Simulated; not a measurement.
# NiSnF6, PBEsol: a self-consistent calculation at fixed positions

Program: an electronic-structure code (development build), plane waves with its own PAW datasets. The cell is strained, with displaced atoms. It was generated, and needn't be a real material.

## Input

Lengths are in Å, energies in eV and positions fractional. Keys for the starting density, mixing and convergence are left out.

```yaml
crystal:
  lattice:
    - [2.737885, 4.497359, -0.099987]
    - [-2.513037, 4.367543, -0.068313]
    - [-2.616191, 1.326048, 4.671044]
  atoms:
    - { symbol: Ni, position: [0.491449, 0.023203, 0.48066] }
    - { symbol: Sn, position: [0.94738, 0.087426, 0.951615] }
    - { symbol: F, position: [0.382563, 0.586389, 0.245666] }
    - { symbol: F, position: [0.992925, 0.178397, 0.290319] }
    - { symbol: F, position: [0.873127, 0.682638, 0.25291] }
    - { symbol: F, position: [0.590222, 0.424897, 0.774485] }
    - { symbol: F, position: [0.009008, 0.813273, 0.719917] }
    - { symbol: F, position: [0.238599, 0.180323, 0.766221] }
kpoints:
  mp_grid: { grid: [4, 5, 4], shift: [0.0, 0.5, 0.5] }
magnetization:
  spin_polarized: false
scf:
  occupations: { method: fermi_dirac }
  lower_state_search: "off"
hamiltonian:
  pseudopotentials: { kind: paw }
  xc: pbesol
basis:
  ecutwfc: 420
```

## Result

- Free energy: -16550.6693 eV per cell, -2068.8337 eV per atom (its zero depends on the PAW datasets)
- Energy extrapolated to zero smearing: -16550.4810 eV per cell
- Valence electrons: 74
- k-points at the start of the run: 40
- Spin: not polarised

Electrons near each atom are the smooth valence density's integral over a sphere (radii in Å: Ni 1.38, Sn 1.40, F 0.96). The spheres may overlap, only waves up to 11 Å⁻¹ are summed, and the values aren't ionic charges.

| Atom | Electrons |
|---|---|
| Ni 1 | 16.57 |
| Sn 2 | 13.27 |
| F 3 | 6.61 |
| F 4 | 6.60 |
| F 5 | 6.57 |
| F 6 | 6.92 |
| F 7 | 6.60 |
| F 8 | 6.66 |

Long-wave Fourier components of the smooth valence density, as the integral over the cell of the density times exp(-iG·r), in electrons:

| h k l | d, Å | Re | Im |
|---|---|---|---|
| 0 0 1 | 4.681 | -6.50 | 1.13 |
| 1 0 0 | 4.347 | 1.84 | -0.30 |
| 1 1 0 | 4.267 | 1.39 | -0.87 |
| 0 1 1 | 4.202 | -0.99 | 2.14 |
| 1 0 -1 | 3.908 | 16.9 | 3.23 |
| 0 1 0 | 3.755 | 16.9 | -6.31 |
| 1 1 1 | 3.683 | 19.4 | 1.33 |
| 1 1 -1 | 2.801 | 22.0 | -6.89 |
| 1 0 1 | 2.756 | 18.7 | 2.78 |
| 0 1 2 | 2.736 | 30.8 | 0.38 |
| 2 1 0 | 2.628 | 10.5 | 1.57 |
| 1 -1 -1 | 2.623 | 3.28 | 0.36 |
| 1 2 1 | 2.519 | 6.83 | -8.69 |
| 1 0 -2 | 2.430 | -10.1 | 2.81 |

This state isn't known to be the ground state. Spin polarisation was switched off, and a magnetic state may lie much lower.
